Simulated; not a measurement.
# CoZn17O18, PBE +U: a self-consistent calculation at fixed positions

Program: an electronic-structure code (development build), plane waves with its own PAW datasets. The cell is a crystal's, with a point defect. It was generated, and needn't be a real material.

## Input

Lengths are in Å, energies in eV and positions fractional. Keys for the starting density, mixing and convergence are left out.

```yaml
crystal:
  lattice:
    - [9.87226787, 0.0, 0.0]
    - [-4.93613394, 8.54963477, 0.0]
    - [0.0, 0.0, 5.31457087]
  atoms:
    - { symbol: Co, position: [0.111111111, 0.888888889, 0.0], spin: 3.0 }
    - { symbol: Zn, position: [0.111111111, 0.222222222, 0.0] }
    - { symbol: Zn, position: [0.111111111, 0.555555556, 0.0] }
    - { symbol: Zn, position: [0.444444444, 0.888888889, 0.0] }
    - { symbol: Zn, position: [0.444444444, 0.222222222, 0.0] }
    - { symbol: Zn, position: [0.444444444, 0.555555556, 0.0] }
    - { symbol: Zn, position: [0.777777778, 0.888888889, 0.0] }
    - { symbol: Zn, position: [0.777777778, 0.222222222, 0.0] }
    - { symbol: Zn, position: [0.777777778, 0.555555556, 0.0] }
    - { symbol: Zn, position: [0.222222222, 0.777777778, 0.5] }
    - { symbol: Zn, position: [0.222222222, 0.111111111, 0.5] }
    - { symbol: Zn, position: [0.222222222, 0.444444444, 0.5] }
    - { symbol: Zn, position: [0.555555556, 0.777777778, 0.5] }
    - { symbol: Zn, position: [0.555555556, 0.111111111, 0.5] }
    - { symbol: Zn, position: [0.555555556, 0.444444444, 0.5] }
    - { symbol: Zn, position: [0.888888889, 0.777777778, 0.5] }
    - { symbol: Zn, position: [0.888888889, 0.111111111, 0.5] }
    - { symbol: Zn, position: [0.888888889, 0.444444444, 0.5] }
    - { symbol: O, position: [0.111111111, 0.888888889, 0.385891503] }
    - { symbol: O, position: [0.111111111, 0.222222222, 0.379] }
    - { symbol: O, position: [0.111111111, 0.555555556, 0.379] }
    - { symbol: O, position: [0.444444444, 0.888888889, 0.379] }
    - { symbol: O, position: [0.444444444, 0.222222222, 0.379] }
    - { symbol: O, position: [0.444444444, 0.555555556, 0.379] }
    - { symbol: O, position: [0.777777778, 0.888888889, 0.379] }
    - { symbol: O, position: [0.777777778, 0.222222222, 0.379] }
    - { symbol: O, position: [0.777777778, 0.555555556, 0.379] }
    - { symbol: O, position: [0.224251085, 0.775748915, 0.876790569] }
    - { symbol: O, position: [0.224251085, 0.115168836, 0.876790569] }
    - { symbol: O, position: [0.222222222, 0.444444444, 0.879] }
    - { symbol: O, position: [0.555555556, 0.777777778, 0.879] }
    - { symbol: O, position: [0.555555556, 0.111111111, 0.879] }
    - { symbol: O, position: [0.555555556, 0.444444444, 0.879] }
    - { symbol: O, position: [0.884831164, 0.775748915, 0.876790569] }
    - { symbol: O, position: [0.888888889, 0.111111111, 0.879] }
    - { symbol: O, position: [0.888888889, 0.444444444, 0.879] }
kpoints:
  mp_grid: { grid: [2, 2, 4], shift: [0.0, 0.0, 0.5] }
magnetization:
  spin_polarized: true
scf:
  occupations: { method: fermi_dirac }
hamiltonian:
  pseudopotentials: { kind: paw }
  xc: pbe
  hubbard:
    projectors: all-electron-ortho-atomic
    sites: [{ species: Co, l: d, u_eff: 2.92 }]
basis:
  ecutwfc: 420
```

## Result

- Free energy: -71767.9950 eV per cell, -1993.5554 eV per atom (its zero depends on the PAW datasets)
- Energy extrapolated to zero smearing: -71767.9938 eV per cell
- Valence electrons: 329
- k-points at the start of the run: 4
- Spin: collinear

Electrons near each atom are the smooth valence density's integral over a sphere (radii in Å: Co 1.39, Zn 1.40, O 0.95). The spheres may overlap, only waves up to 11 Å⁻¹ are summed, and the values aren't ionic charges. The spin moments are the program's own, from other spheres that don't overlap.

| Atom | Electrons | Spin moment, μB |
|---|---|---|
| Co 1 | 16.35 | 2.48 |
| Zn 2 | 11.64 | 0.00 |
| Zn 3 | 11.64 | 0.00 |
| Zn 4 | 11.64 | 0.00 |
| Zn 5 | 11.64 | 0.00 |
| Zn 6 | 11.62 | 0.00 |
| Zn 7 | 11.64 | 0.00 |
| Zn 8 | 11.62 | 0.00 |
| Zn 9 | 11.64 | 0.00 |
| Zn 10 | 11.65 | 0.00 |
| Zn 11 | 11.65 | 0.00 |
| Zn 12 | 11.62 | 0.00 |
| Zn 13 | 11.62 | 0.00 |
| Zn 14 | 11.62 | 0.00 |
| Zn 15 | 11.62 | 0.00 |
| Zn 16 | 11.65 | 0.00 |
| Zn 17 | 11.62 | 0.00 |
| Zn 18 | 11.62 | 0.00 |
| O 19 | 5.69 | 0.04 |
| O 20 | 5.69 | 0.00 |
| O 21 | 5.69 | 0.00 |
| O 22 | 5.69 | 0.00 |
| O 23 | 5.69 | 0.00 |
| O 24 | 5.69 | 0.00 |
| O 25 | 5.69 | 0.00 |
| O 26 | 5.69 | 0.00 |
| O 27 | 5.69 | 0.00 |
| O 28 | 5.69 | 0.05 |
| O 29 | 5.69 | 0.05 |
| O 30 | 5.69 | 0.00 |
| O 31 | 5.69 | 0.00 |
| O 32 | 5.68 | 0.00 |
| O 33 | 5.69 | 0.00 |
| O 34 | 5.69 | 0.05 |
| O 35 | 5.68 | 0.00 |
| O 36 | 5.68 | 0.00 |

Eigenvalues of the Hubbard occupation matrices (spin up; spin down):

- Co 1 3d: 0.99 0.99 0.99 1.00 1.00; 0.11 0.11 0.11 1.00 1.00

Long-wave Fourier components of the smooth valence density, as its integral over the cell times exp(-iG·r), in electrons:

| h k l | d, Å | Re | Im |
|---|---|---|---|
| 1 -1 0 | 8.550 | 0.89 | -4.52 |
| 0 1 0 | 8.550 | 3.47 | 3.03 |
| 1 0 0 | 8.550 | 3.47 | -3.03 |
| 0 0 1 | 5.315 | 4.33 | 0.35 |
| 1 1 0 | 4.936 | 4.24 | 0.00 |
| 1 -2 0 | 4.936 | -2.12 | -3.67 |
| 2 -1 0 | 4.936 | -2.12 | -3.67 |
| 0 1 1 | 4.514 | 3.00 | 2.72 |
| 0 1 -1 | 4.514 | 3.26 | 2.65 |
| 1 0 1 | 4.514 | 3.26 | -2.65 |
| 1 0 -1 | 4.514 | 3.00 | -2.72 |
| 1 -1 1 | 4.514 | 0.85 | -3.96 |
| 1 -1 -1 | 4.514 | 0.67 | -4.15 |
| 2 -2 0 | 4.275 | -3.77 | -1.70 |

This state isn't known to be the ground state.
